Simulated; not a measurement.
# Ca2Ir2N2, LC-ωPBE: a self-consistent calculation at fixed positions

Program: an electronic-structure code (development build), plane waves with its own PAW datasets. The cell is a known structure type with other elements put in, then strained and with its atoms displaced. It was generated, and needn't be a real material.

## Input

Lengths are in Å, energies in eV and positions fractional. Keys for the starting density, mixing and convergence are left out.

```yaml
crystal:
  lattice:
    - [3.57338, -0.123806, 0.001561]
    - [-0.123806, 3.802337, -0.06079]
    - [0.003055, -0.118997, 7.240646]
  atoms:
    - { symbol: Ca, position: [0.026495, 0.966683, 0.251288] }
    - { symbol: Ca, position: [0.0035, 0.025382, 0.74747] }
    - { symbol: Ir, position: [0.478297, 0.485772, 0.001295] }
    - { symbol: Ir, position: [0.515891, 0.535361, 0.515416] }
    - { symbol: "N", position: [0.028281, 0.480411, 0.011122] }
    - { symbol: "N", position: [0.505139, 0.006578, 0.490081] }
kpoints:
  mp_grid: { grid: [4, 3, 2], shift: [0, 0, 0] }
magnetization:
  spin_polarized: false
scf:
  occupations: { method: fermi_dirac, width: 0.0104 }
hamiltonian:
  pseudopotentials: { kind: paw }
  xc: lc_wpbe
basis:
  ecutwfc: 420
```

## Result

The hybrid ran on the mesh above. Its free energy and density were then corrected to a 5×5×3 mesh, by adding the change that a PBE run showed between the two meshes.

- Free energy: -28255.6262 eV per cell, -4709.2710 eV per atom (its zero depends on the PAW datasets)
- Valence electrons: 64
- k-points at the start of the run: 14
- Spin: not polarised

Electrons near each atom are the smooth valence density's integral over a sphere (radii in Å: Ca 1.40, Ir 1.40, N 1.02). The spheres may overlap, only waves up to 11 Å⁻¹ are summed, and the values aren't ionic charges.

| Atom | Electrons |
|---|---|
| Ca 1 | 8.49 |
| Ca 2 | 8.50 |
| Ir 3 | 17.01 |
| Ir 4 | 16.36 |
| N 5 | 5.51 |
| N 6 | 5.08 |

Long-wave Fourier components of the smooth valence density, as its integral over the cell times exp(-iG·r), in electrons:

| h k l | d, Å | Re | Im |
|---|---|---|---|
| 0 0 1 | 7.238 | -0.18 | 0.77 |
| 0 1 0 | 3.794 | -10.7 | 1.28 |
| 0 0 2 | 3.619 | 17.6 | -2.62 |
| 1 0 0 | 3.567 | -10.4 | -2.19 |
| 0 1 -1 | 3.406 | -9.59 | -2.88 |
| 0 1 1 | 3.317 | -5.51 | -4.53 |
| 1 0 -1 | 3.201 | 7.61 | -2.39 |
| 1 0 1 | 3.199 | 5.62 | -4.09 |
| 1 -1 0 | 2.691 | 21.5 | 1.25 |
| 0 1 -2 | 2.662 | -27.0 | -2.10 |
| 0 1 2 | 2.577 | -25.4 | 2.77 |
| 1 0 -2 | 2.542 | -25.7 | -0.77 |
| 1 -1 1 | 2.541 | -2.37 | 1.65 |
| 1 0 2 | 2.540 | -25.5 | 0.98 |

This state isn't known to be the ground state.
